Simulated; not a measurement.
# Er2Rh4, r2SCAN +U: a self-consistent calculation at fixed positions

Program: an electronic-structure code (development build), plane waves with its own PAW datasets. The cell is strained, with displaced atoms. It was generated, and needn't be a real material.

## Input

Lengths are in Å, energies in eV and positions fractional. Keys for the starting density, mixing and convergence are left out.

```yaml
crystal:
  lattice:
    - [0.000525, 3.796425, 3.772122]
    - [3.765066, 0.026736, 3.745912]
    - [3.790929, 3.796078, 0.000873]
  atoms:
    - { symbol: Er, position: [0.010026, 0.99831, 0.98975] }
    - { symbol: Er, position: [0.211229, 0.275131, 0.234505] }
    - { symbol: Rh, position: [0.591045, 0.624557, 0.640643] }
    - { symbol: Rh, position: [0.14955, 0.61503, 0.649378] }
    - { symbol: Rh, position: [0.638744, 0.606504, 0.143068] }
    - { symbol: Rh, position: [0.654696, 0.115721, 0.592432] }
kpoints:
  mp_grid: { grid: [4, 4, 4], shift: [0.0, 0.0, 0.0] }
magnetization:
  spin_polarized: true
scf:
  occupations: { method: fermi_dirac, width: 0.1229 }
hamiltonian:
  pseudopotentials: { kind: paw }
  xc: r2scan
  hubbard:
    projectors: all-electron-ortho-atomic
    sites: [{ species: Er, l: f, u_eff: 3.4 }]
basis:
  ecutwfc: 500
```

## Result

- Free energy: -49864.0190 eV per cell, -8310.6698 eV per atom (its zero depends on the PAW datasets)
- Energy extrapolated to zero smearing: -49863.9058 eV per cell
- Valence electrons: 112
- k-points at the start of the run: 36
- Spin: collinear
- Total spin moment of the cell: about 6.0 μB

Electrons near each atom are the smooth valence density's integral over a sphere (radii in Å: Er 1.40, Rh 1.40). The spheres may overlap, only waves up to 11 Å⁻¹ are summed, and the values aren't ionic charges. The spin moments are the program's own, from other spheres that don't overlap.

| Atom | Electrons | Spin moment, μB |
|---|---|---|
| Er 1 | 19.85 | 3.05 |
| Er 2 | 19.91 | 3.04 |
| Rh 3 | 16.46 | -0.06 |
| Rh 4 | 16.49 | -0.06 |
| Rh 5 | 16.42 | -0.06 |
| Rh 6 | 16.40 | -0.06 |

Long-wave Fourier components of the smooth valence density, as the integral over the cell of the density times exp(-iG·r), in electrons:

| h k l | d, Å | Re | Im |
|---|---|---|---|
| 1 1 1 | 4.367 | -8.16 | 2.01 |
| 1 0 0 | 4.367 | 1.89 | -0.04 |
| 0 0 1 | 4.366 | -0.36 | 2.00 |
| 0 1 0 | 4.326 | -5.57 | 0.84 |
| 1 0 1 | 3.783 | 8.95 | -6.22 |
| 0 1 1 | 3.778 | -5.71 | 1.90 |
| 1 1 0 | 3.758 | 5.86 | -2.11 |
| 1 1 2 | 2.682 | 24.8 | 5.35 |
| 2 1 1 | 2.676 | 26.2 | 2.71 |
| 1 0 -1 | 2.673 | 24.8 | -0.73 |
| 1 -1 0 | 2.664 | 25.2 | 8.69 |
| 0 1 -1 | 2.657 | 25.8 | -1.79 |
| 1 2 1 | 2.655 | 26.1 | -3.24 |
| 2 1 2 | 2.287 | 23.8 | -23.9 |

This state isn't known to be the ground state. An open f shell has many self-consistent states, and a run often ends in a higher one.
